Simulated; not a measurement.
# K4CdZnSb2, revPBE: a self-consistent calculation at fixed positions

Program: an electronic-structure code (development build), plane waves with its own PAW datasets. The cell is a crystal's, with a point defect. It was generated, and needn't be a real material.

## Input

Lengths are in Å, energies in eV and positions fractional. Keys for the starting density, mixing and convergence are left out.

```yaml
crystal:
  lattice:
    - [5.19104, 4.071888, -0.175516]
    - [5.27193, -4.173757, -0.222994]
    - [0.239717, -0.035967, -6.514292]
  atoms:
    - { symbol: K, position: [0.705538, 0.96038, 0.758143] }
    - { symbol: K, position: [0.335173, 0.044571, 0.27789] }
    - { symbol: K, position: [0.9747, 0.695187, 0.260244] }
    - { symbol: K, position: [0.0352, 0.33071, 0.754525] }
    - { symbol: Cd, position: [0.507429, 0.499803, 0.009783] }
    - { symbol: Zn, position: [0.510108, 0.494043, 0.492887] }
    - { symbol: Sb, position: [0.262519, 0.746331, 0.765635] }
    - { symbol: Sb, position: [0.757747, 0.244223, 0.254184] }
kpoints:
  mp_grid: { grid: [3, 3, 3], shift: [0.0, 0.5, 0.0] }
magnetization:
  spin_polarized: false
scf:
  occupations: { method: fermi_dirac }
  lower_state_search: "off"
hamiltonian:
  pseudopotentials: { kind: paw }
  xc: revpbe
basis:
  ecutwfc: 420
```

## Result

- Free energy: -30729.4153 eV per cell, -3841.1769 eV per atom (its zero depends on the PAW datasets)
- Energy extrapolated to zero smearing: -30729.3187 eV per cell
- Valence electrons: 98
- k-points at the start of the run: 14
- Spin: not polarised

Electrons near each atom are the smooth valence density's integral over a sphere (radii in Å: K 1.40, Cd 1.40, Zn 1.40, Sb 1.40). The spheres may overlap, only waves up to 11 Å⁻¹ are summed, and the values aren't ionic charges.

| Atom | Electrons |
|---|---|
| K 1 | 7.84 |
| K 2 | 7.85 |
| K 3 | 7.84 |
| K 4 | 7.84 |
| Cd 5 | 18.87 |
| Zn 6 | 11.11 |
| Sb 7 | 13.19 |
| Sb 8 | 13.22 |

Long-wave Fourier components of the smooth valence density, as its integral over the cell times exp(-iG·r), in electrons:

| h k l | d, Å | Re | Im |
|---|---|---|---|
| 0 1 0 | 6.530 | -20.5 | -0.14 |
| 0 0 1 | 6.500 | 6.92 | -1.57 |
| 1 0 0 | 6.411 | -20.5 | 1.85 |
| 1 1 0 | 5.220 | 35.8 | 0.27 |
| 0 1 1 | 4.739 | -22.4 | 1.59 |
| 1 0 1 | 4.654 | 7.78 | 1.31 |
| 0 1 -1 | 4.486 | 7.57 | 1.71 |
| 1 0 -1 | 4.480 | -20.0 | -1.51 |
| 1 1 1 | 4.227 | 8.72 | -1.30 |
| 1 -1 0 | 4.122 | -1.42 | 0.41 |
| 1 1 -1 | 3.929 | 6.58 | 1.27 |
| 1 -1 -1 | 3.497 | 27.5 | 2.61 |
| 1 -1 1 | 3.465 | -16.9 | 1.45 |
| 0 2 0 | 3.265 | 6.28 | 0.43 |

This state isn't known to be the ground state.
